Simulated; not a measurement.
# TbLa, PBEsol: a self-consistent calculation at fixed positions

Program: an electronic-structure code (development build), plane waves with its own PAW datasets. The cell is a known structure type with other elements put in, at an estimated volume. It was generated, and needn't be a real material.

## Input

Lengths are in Å, energies in eV and positions fractional. Keys for the starting density, mixing and convergence are left out.

```yaml
crystal:
  lattice:
    - [4.17904914, 0.0, 0.0]
    - [0.0, 4.17904914, 0.0]
    - [0.0, 0.0, 4.17904914]
  atoms:
    - { symbol: Tb, position: [0.0, 0.0, 0.0], spin: 6, spin_axis: [1.0, 0.0, 0.0] }
    - { symbol: La, position: [0.5, 0.5, 0.5] }
kpoints:
  mp_grid: { grid: [4, 4, 4], shift: [0.0, 0.0, 0.0] }
magnetization:
  noncollinear: true
  spin_orbit: false
  spin_spiral: { q: [0.25, 0.0, 0.0] }
scf:
  occupations: { method: fermi_dirac }
hamiltonian:
  pseudopotentials: { kind: paw }
  xc: pbesol
basis:
  ecutwfc: 420
```

## Result

- Free energy: -15998.2476 eV per cell, -7999.1238 eV per atom (its zero depends on the PAW datasets)
- Energy extrapolated to zero smearing: -15998.0826 eV per cell
- Valence electrons: 30
- k-points at the start of the run: 18
- Spin: spinor wavefunctions

Electrons near each atom are the smooth valence density's integral over a sphere (radii in Å: Tb 1.40, La 1.40). The spheres may overlap, only waves up to 11 Å⁻¹ are summed, and the values aren't ionic charges. The spin moments are the program's own, under a smooth weight round each atom that overlaps its neighbours', so an atom can show some of a neighbour's spin and they needn't add up to the total. Each is in the spiral's frame at its atom.

| Atom | Electrons | Spin moment (x, y, z), μB |
|---|---|---|
| Tb 1 | 16.72 | 5.62, 0.00, 0.00 |
| La 2 | 8.22 | 0.01, 0.00, 0.00 |

Long-wave Fourier components of the smooth valence density, as its integral over the cell times exp(-iG·r), in electrons:

| h k l | d, Å | Re | Im |
|---|---|---|---|
| 0 0 1 | 4.179 | 7.97 | 0.00 |
| 0 1 0 | 4.179 | 7.97 | 0.00 |
| 1 0 0 | 4.179 | 7.94 | 0.00 |
| 0 1 1 | 2.955 | 15.2 | 0.00 |
| 0 1 -1 | 2.955 | 15.2 | 0.00 |
| 1 0 1 | 2.955 | 15.2 | 0.00 |
| 1 0 -1 | 2.955 | 15.2 | 0.00 |
| 1 1 0 | 2.955 | 15.2 | 0.00 |
| 1 -1 0 | 2.955 | 15.2 | 0.00 |
| 1 1 1 | 2.413 | 6.96 | 0.00 |
| 1 1 -1 | 2.413 | 6.96 | 0.00 |
| 1 -1 1 | 2.413 | 6.96 | 0.00 |
| 1 -1 -1 | 2.413 | 6.96 | 0.00 |
| 0 0 2 | 2.090 | 9.94 | 0.00 |

This state isn't known to be the ground state. An open f shell has many self-consistent states, and a run often ends in a higher one.
